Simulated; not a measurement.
# Bi2Au4, PBE: a self-consistent calculation at fixed positions

Program: an electronic-structure code (development build), plane waves with its own PAW datasets. The cell is strained, with displaced atoms. It was generated, and needn't be a real material.

## Input

Lengths are in Å, energies in eV and positions fractional. Keys for the starting density, mixing and convergence are left out.

```yaml
crystal:
  lattice:
    - [0.021834, 3.849166, 4.073952]
    - [4.01953, -1.5e-05, 4.0958]
    - [3.834773, 3.686257, 0.184742]
  atoms:
    - { symbol: Bi, position: [0.992919, 0.009302, 0.984537] }
    - { symbol: Bi, position: [0.267713, 0.230852, 0.224983] }
    - { symbol: Au, position: [0.626257, 0.649155, 0.581959] }
    - { symbol: Au, position: [0.117399, 0.619361, 0.67408] }
    - { symbol: Au, position: [0.591035, 0.6255, 0.1159] }
    - { symbol: Au, position: [0.633824, 0.138121, 0.622188] }
kpoints:
  mp_grid: { grid: [4, 4, 4], shift: [0.0, 0.5, 0.0] }
magnetization:
  spin_polarized: false
scf:
  occupations: { method: fermi_dirac }
  lower_state_search: "off"
hamiltonian:
  pseudopotentials: { kind: paw }
  xc: pbe
basis:
  ecutwfc: 420
```

## Result

- Free energy: -77389.7311 eV per cell, -12898.2885 eV per atom (its zero depends on the PAW datasets)
- Energy extrapolated to zero smearing: -77389.7014 eV per cell
- Valence electrons: 106
- k-points at the start of the run: 32
- Spin: not polarised

Electrons near each atom are the smooth valence density's integral over a sphere (radii in Å: Bi 1.40, Au 1.40). The spheres may overlap, only waves up to 11 Å⁻¹ are summed, and the values aren't ionic charges.

| Atom | Electrons |
|---|---|
| Bi 1 | 12.78 |
| Bi 2 | 12.81 |
| Au 3 | 17.99 |
| Au 4 | 18.00 |
| Au 5 | 18.05 |
| Au 6 | 18.00 |

Long-wave Fourier components of the smooth valence density, as its integral over the cell times exp(-iG·r), in electrons:

| h k l | d, Å | Re | Im |
|---|---|---|---|
| 0 1 0 | 4.565 | -8.77 | 10.3 |
| 1 1 1 | 4.561 | -13.8 | -7.10 |
| 1 0 0 | 4.540 | -12.6 | 9.78 |
| 0 0 1 | 4.286 | -7.12 | 11.5 |
| 1 1 0 | 3.986 | 1.48 | 0.07 |
| 0 1 1 | 3.909 | -1.62 | -1.75 |
| 1 0 1 | 3.763 | 2.85 | 0.44 |
| 1 2 1 | 2.869 | 14.3 | 5.84 |
| 2 1 1 | 2.798 | 13.2 | 5.28 |
| 1 -1 0 | 2.773 | 13.8 | 2.58 |
| 1 0 -1 | 2.719 | 14.1 | -11.3 |
| 0 1 -1 | 2.678 | 12.2 | -0.39 |
| 1 1 2 | 2.653 | 12.9 | -10.2 |
| 2 2 1 | 2.442 | 14.9 | -25.4 |

This state isn't known to be the ground state.
